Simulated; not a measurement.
# O8F2Sn2, PBE: a self-consistent calculation at fixed positions

Program: an electronic-structure code (development build), plane waves with its own PAW datasets. The cell is a known structure type with other elements put in, then strained and with its atoms displaced. It was generated, and needn't be a real material.

## Input

Lengths are in Å, energies in eV and positions fractional. Keys for the starting density, mixing and convergence are left out.

```yaml
crystal:
  lattice:
    - [4.508321, -0.12093, 0.047343]
    - [-0.144586, 5.69441, 0.021203]
    - [-0.06918, 0.022139, 4.908853]
  atoms:
    - { symbol: O, position: [0.265992, 0.100388, 0.61616] }
    - { symbol: O, position: [0.768917, 0.113545, 0.899223] }
    - { symbol: O, position: [0.731666, 0.882501, 0.433111] }
    - { symbol: O, position: [0.235662, 0.863576, 0.09863] }
    - { symbol: O, position: [0.29967, 0.416862, 0.081937] }
    - { symbol: O, position: [0.679684, 0.394165, 0.444312] }
    - { symbol: O, position: [0.704036, 0.588766, 0.933231] }
    - { symbol: O, position: [0.261792, 0.624609, 0.59112] }
    - { symbol: F, position: [0.519466, 0.632395, 0.287341] }
    - { symbol: F, position: [0.505419, 0.31662, 0.761421] }
    - { symbol: Sn, position: [0.009661, 0.183908, 0.272523] }
    - { symbol: Sn, position: [0.957117, 0.82523, 0.762837] }
kpoints:
  mp_grid: { grid: [4, 3, 4], shift: [0.0, 0.5, 0.5] }
magnetization:
  spin_polarized: false
scf:
  occupations: { method: fermi_dirac }
  lower_state_search: "off"
hamiltonian:
  pseudopotentials: { kind: paw }
  xc: pbe
basis:
  ecutwfc: 420
```

## Result

- Free energy: -18170.8931 eV per cell, -1514.2411 eV per atom (its zero depends on the PAW datasets)
- Energy extrapolated to zero smearing: -18170.7076 eV per cell
- Valence electrons: 90
- k-points at the start of the run: 24
- Spin: not polarised

Electrons near each atom are the smooth valence density's integral over a sphere (radii in Å: O 0.95, F 0.96, Sn 1.40). The spheres may overlap, only waves up to 11 Å⁻¹ are summed, and the values aren't ionic charges.

| Atom | Electrons |
|---|---|
| O 1 | 5.49 |
| O 2 | 5.55 |
| O 3 | 5.56 |
| O 4 | 5.44 |
| O 5 | 5.39 |
| O 6 | 5.39 |
| O 7 | 5.47 |
| O 8 | 5.39 |
| F 9 | 6.44 |
| F 10 | 6.45 |
| Sn 11 | 12.39 |
| Sn 12 | 13.09 |

Long-wave Fourier components of the smooth valence density, as its integral over the cell times exp(-iG·r), in electrons:

| h k l | d, Å | Re | Im |
|---|---|---|---|
| 0 1 0 | 5.688 | 1.71 | 0.38 |
| 0 0 1 | 4.909 | -1.76 | 2.34 |
| 1 0 0 | 4.504 | 2.67 | 2.57 |
| 0 1 1 | 3.732 | -6.47 | 3.44 |
| 0 1 -1 | 3.701 | 4.25 | -2.92 |
| 1 -1 0 | 3.624 | 18.9 | -0.82 |
| 1 1 0 | 3.445 | 16.6 | 1.94 |
| 1 0 -1 | 3.324 | 4.50 | -0.70 |
| 1 0 1 | 3.313 | -1.24 | -0.24 |
| 1 -1 -1 | 2.927 | -20.2 | -0.80 |
| 1 -1 1 | 2.905 | 19.5 | -2.32 |
| 0 2 0 | 2.844 | -6.79 | -0.78 |
| 1 1 1 | 2.823 | -19.6 | 0.29 |
| 1 1 -1 | 2.816 | 22.8 | 4.19 |

This state isn't known to be the ground state.
